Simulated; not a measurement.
# Li6P2O8, r2SCAN: a self-consistent calculation at fixed positions

Program: an electronic-structure code (development build), plane waves with its own PAW datasets. The cell is strained, with displaced atoms. It was generated, and needn't be a real material.

## Input

Lengths are in Å, energies in eV and positions fractional. Keys for the starting density, mixing and convergence are left out.

```yaml
crystal:
  lattice:
    - [6.186854, 0.008563, -0.091786]
    - [0.007337, 5.193959, -0.042629]
    - [-0.072879, -0.039504, 4.87021]
  atoms:
    - { symbol: Li, position: [0.24794, 0.322605, 0.979013] }
    - { symbol: Li, position: [0.245537, 0.666663, 0.481714] }
    - { symbol: Li, position: [0.748049, 0.333281, 0.981581] }
    - { symbol: Li, position: [0.748892, 0.698398, 0.481317] }
    - { symbol: Li, position: [0.502543, 0.846313, 0.997513] }
    - { symbol: Li, position: [0.021586, 0.15092, 0.503918] }
    - { symbol: P, position: [0.996938, 0.841948, 0.016878] }
    - { symbol: P, position: [0.507307, 0.16874, 0.493248] }
    - { symbol: O, position: [0.199467, 0.693884, 0.923539] }
    - { symbol: O, position: [0.303684, 0.316372, 0.403654] }
    - { symbol: O, position: [0.778573, 0.698603, 0.888608] }
    - { symbol: O, position: [0.718652, 0.333208, 0.397658] }
    - { symbol: O, position: [0.010961, 0.09847, 0.903898] }
    - { symbol: O, position: [0.504693, 0.892342, 0.37605] }
    - { symbol: O, position: [0.501773, 0.167847, 0.818827] }
    - { symbol: O, position: [0.004849, 0.827175, 0.302377] }
kpoints:
  mp_grid: { grid: [3, 4, 4], shift: [0.0, 0.5, 0.0] }
magnetization:
  spin_polarized: false
scf:
  occupations: { method: gaussian, width: 0.1292 }
  lower_state_search: "off"
hamiltonian:
  pseudopotentials: { kind: paw }
  xc: r2scan
basis:
  ecutwfc: 500
```

## Result

- Free energy: -7316.7551 eV per cell, -457.2972 eV per atom (its zero depends on the PAW datasets)
- Energy extrapolated to zero smearing: -7316.7551 eV per cell
- Valence electrons: 76
- k-points at the start of the run: 24
- Spin: not polarised

Electrons near each atom are the smooth valence density's integral over a sphere (radii in Å: Li 1.40, P 1.39, O 0.95). The spheres may overlap, only waves up to 11 Å⁻¹ are summed, and the values aren't ionic charges.

| Atom | Electrons |
|---|---|
| Li 1 | 3.61 |
| Li 2 | 3.49 |
| Li 3 | 3.52 |
| Li 4 | 3.79 |
| Li 5 | 3.84 |
| Li 6 | 3.37 |
| P 7 | 10.67 |
| P 8 | 9.13 |
| O 9 | 5.95 |
| O 10 | 5.97 |
| O 11 | 5.86 |
| O 12 | 5.83 |
| O 13 | 6.06 |
| O 14 | 5.96 |
| O 15 | 5.93 |
| O 16 | 6.15 |

Long-wave Fourier components of the smooth valence density, as its integral over the cell times exp(-iG·r), in electrons:

| h k l | d, Å | Re | Im |
|---|---|---|---|
| 1 0 0 | 6.185 | -0.21 | 0.05 |
| 0 1 0 | 5.193 | 7.36 | 1.02 |
| 0 0 1 | 4.868 | 1.41 | -1.56 |
| 1 1 0 | 3.982 | -0.33 | 7.95 |
| 1 -1 0 | 3.972 | 1.37 | -8.98 |
| 1 0 -1 | 3.882 | 9.47 | -0.37 |
| 1 0 1 | 3.771 | 8.06 | -0.84 |
| 0 1 -1 | 3.581 | -0.93 | 6.53 |
| 0 1 1 | 3.523 | 4.20 | 6.97 |
| 1 1 -1 | 3.131 | 2.44 | 1.86 |
| 2 0 0 | 3.092 | 1.67 | -2.21 |
| 1 -1 -1 | 3.088 | 1.38 | -0.60 |
| 1 -1 1 | 3.068 | 1.27 | 0.45 |
| 1 1 1 | 3.035 | 2.67 | -1.52 |

This state isn't known to be the ground state.
